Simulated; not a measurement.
# Cs2PbCl6Se, r2SCAN with spin-orbit coupling: a self-consistent calculation at fixed positions

Program: an electronic-structure code (development build), plane waves with its own PAW datasets. The cell is a crystal's, with a point defect. It was generated, and needn't be a real material.

## Input

Lengths are in Å, energies in eV and positions fractional. Keys for the starting density, mixing and convergence are left out.

```yaml
crystal:
  lattice:
    - [0.029889, 5.132631, 5.23587]
    - [5.256535, -0.004723, 5.270481]
    - [5.288836, 5.199544, -0.037024]
  atoms:
    - { symbol: Cs, position: [0.255005, 0.240867, 0.244664] }
    - { symbol: Cs, position: [0.779707, 0.753676, 0.725014] }
    - { symbol: Pb, position: [0.017994, 0.996333, 0.003472] }
    - { symbol: Cl, position: [0.770516, 0.229696, 0.228195] }
    - { symbol: Cl, position: [0.236467, 0.754418, 0.244034] }
    - { symbol: Cl, position: [0.245487, 0.74036, 0.78829] }
    - { symbol: Cl, position: [0.76049, 0.250716, 0.768259] }
    - { symbol: Cl, position: [0.215567, 0.277174, 0.763647] }
    - { symbol: Cl, position: [0.759183, 0.740787, 0.251248] }
    - { symbol: Se, position: [0.566073, 0.542125, 0.321951] }
kpoints:
  mp_grid: { grid: [3, 3, 3], shift: [0.5, 0.0, 0.0] }
magnetization:
  noncollinear: true
  spin_orbit: true
scf:
  occupations: { method: fermi_dirac }
hamiltonian:
  pseudopotentials: { kind: paw_fr }
  xc: r2scan
basis:
  ecutwfc: 500
```

## Result

- Free energy: -35217.7498 eV per cell, -3521.7750 eV per atom (its zero depends on the PAW datasets)
- Energy extrapolated to zero smearing: -35217.7458 eV per cell
- Valence electrons: 90
- k-points at the start of the run: 14
- Spin: spinor wavefunctions, with every site's spin moment under 0.01 μB

Electrons near each atom are the smooth valence density's integral over a sphere (radii in Å: Cs 1.40, Pb 1.40, Cl 1.28, Se 1.40). The spheres may overlap, only waves up to 11 Å⁻¹ are summed, and the values aren't ionic charges.

| Atom | Electrons |
|---|---|
| Cs 1 | 6.68 |
| Cs 2 | 6.69 |
| Pb 3 | 12.26 |
| Cl 4 | 6.38 |
| Cl 5 | 6.39 |
| Cl 6 | 6.26 |
| Cl 7 | 6.24 |
| Cl 8 | 6.25 |
| Cl 9 | 6.30 |
| Se 10 | 15.11 |

Long-wave Fourier components of the smooth valence density, as its integral over the cell times exp(-iG·r), in electrons:

| h k l | d, Å | Re | Im |
|---|---|---|---|
| 0 0 1 | 6.094 | 8.19 | -12.9 |
| 0 1 0 | 6.044 | -2.55 | 4.03 |
| 1 1 1 | 6.037 | 1.01 | -7.31 |
| 1 0 0 | 5.990 | 2.88 | 4.42 |
| 1 1 0 | 5.271 | 21.0 | -8.35 |
| 0 1 1 | 5.258 | 19.5 | 6.78 |
| 1 0 1 | 5.168 | 20.5 | 7.10 |
| 1 0 -1 | 3.723 | 9.08 | -15.3 |
| 1 2 1 | 3.722 | 20.6 | 0.93 |
| 0 1 -1 | 3.716 | 10.3 | -10.9 |
| 1 1 2 | 3.708 | 9.10 | 12.3 |
| 2 1 1 | 3.665 | 20.4 | -3.26 |
| 1 -1 0 | 3.664 | 20.0 | -1.85 |
| 1 1 -1 | 3.188 | 13.0 | 10.2 |

This state isn't known to be the ground state.
